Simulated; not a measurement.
# RbAg4As3, a composed functional: a self-consistent calculation at fixed positions

Program: an electronic-structure code (development build), plane waves with its own PAW datasets. The cell is a known structure type with other elements put in, at an estimated volume. It was generated, and needn't be a real material.

## Input

Lengths are in Å, energies in eV and positions fractional. Keys for the starting density, mixing and convergence are left out.

```yaml
crystal:
  lattice:
    - [4.299104, 0.0, 0.0]
    - [0.0, 4.299104, 0.0]
    - [0.0, 0.0, 10.67201]
  atoms:
    - { symbol: Rb, position: [0.0, 0.0, 0.5] }
    - { symbol: Ag, position: [0.0, 0.5, 0.15912] }
    - { symbol: Ag, position: [0.5, 0.0, 0.15912] }
    - { symbol: Ag, position: [0.0, 0.5, 0.84088] }
    - { symbol: Ag, position: [0.5, 0.0, 0.84088] }
    - { symbol: As, position: [0.5, 0.5, 0.29233] }
    - { symbol: As, position: [0.5, 0.5, 0.70767] }
    - { symbol: As, position: [0.0, 0.0, 0.0] }
kpoints:
  mp_grid: { grid: [4, 4, 2], shift: [0.5, 0.5, 0.0] }
magnetization:
  spin_polarized: false
scf:
  occupations: { method: fermi_dirac }
  lower_state_search: "off"
hamiltonian:
  pseudopotentials: { kind: paw }
  xc: { exchange: r2scan, correlation: pbe }
basis:
  ecutwfc: 500
```

## Result

- Free energy: -48283.6413 eV per cell, -6035.4552 eV per atom (its zero depends on the PAW datasets)
- Energy extrapolated to zero smearing: -48283.5563 eV per cell
- Valence electrons: 130
- k-points at the start of the run: 6
- Spin: not polarised

Electrons near each atom are the smooth valence density's integral over a sphere (radii in Å: Rb 1.40, Ag 1.40, As 1.40). The spheres may overlap, only waves up to 11 Å⁻¹ are summed, and the values aren't ionic charges.

| Atom | Electrons |
|---|---|
| Rb 1 | 7.48 |
| Ag 2 | 18.11 |
| Ag 3 | 18.11 |
| Ag 4 | 18.11 |
| Ag 5 | 18.11 |
| As 6 | 14.08 |
| As 7 | 14.08 |
| As 8 | 14.04 |

Long-wave Fourier components of the smooth valence density, as its integral over the cell times exp(-iG·r), in electrons:

| h k l | d, Å | Re | Im |
|---|---|---|---|
| 0 0 1 | 10.672 | 38.2 | 0.00 |
| 0 0 2 | 5.336 | -30.3 | 0.00 |
| 0 1 0 | 4.299 | -6.38 | 0.00 |
| 1 0 0 | 4.299 | -6.38 | 0.00 |
| 0 1 1 | 3.988 | 12.4 | 0.00 |
| 0 1 -1 | 3.988 | 12.4 | 0.00 |
| 1 0 1 | 3.988 | 12.4 | 0.00 |
| 1 0 -1 | 3.988 | 12.4 | 0.00 |
| 0 0 3 | 3.557 | -33.5 | 0.00 |
| 0 1 2 | 3.348 | 33.9 | 0.00 |
| 0 1 -2 | 3.348 | 33.9 | 0.00 |
| 1 0 2 | 3.348 | 33.9 | 0.00 |
| 1 0 -2 | 3.348 | 33.9 | 0.00 |
| 1 1 0 | 3.040 | -16.3 | 0.00 |

This state isn't known to be the ground state.
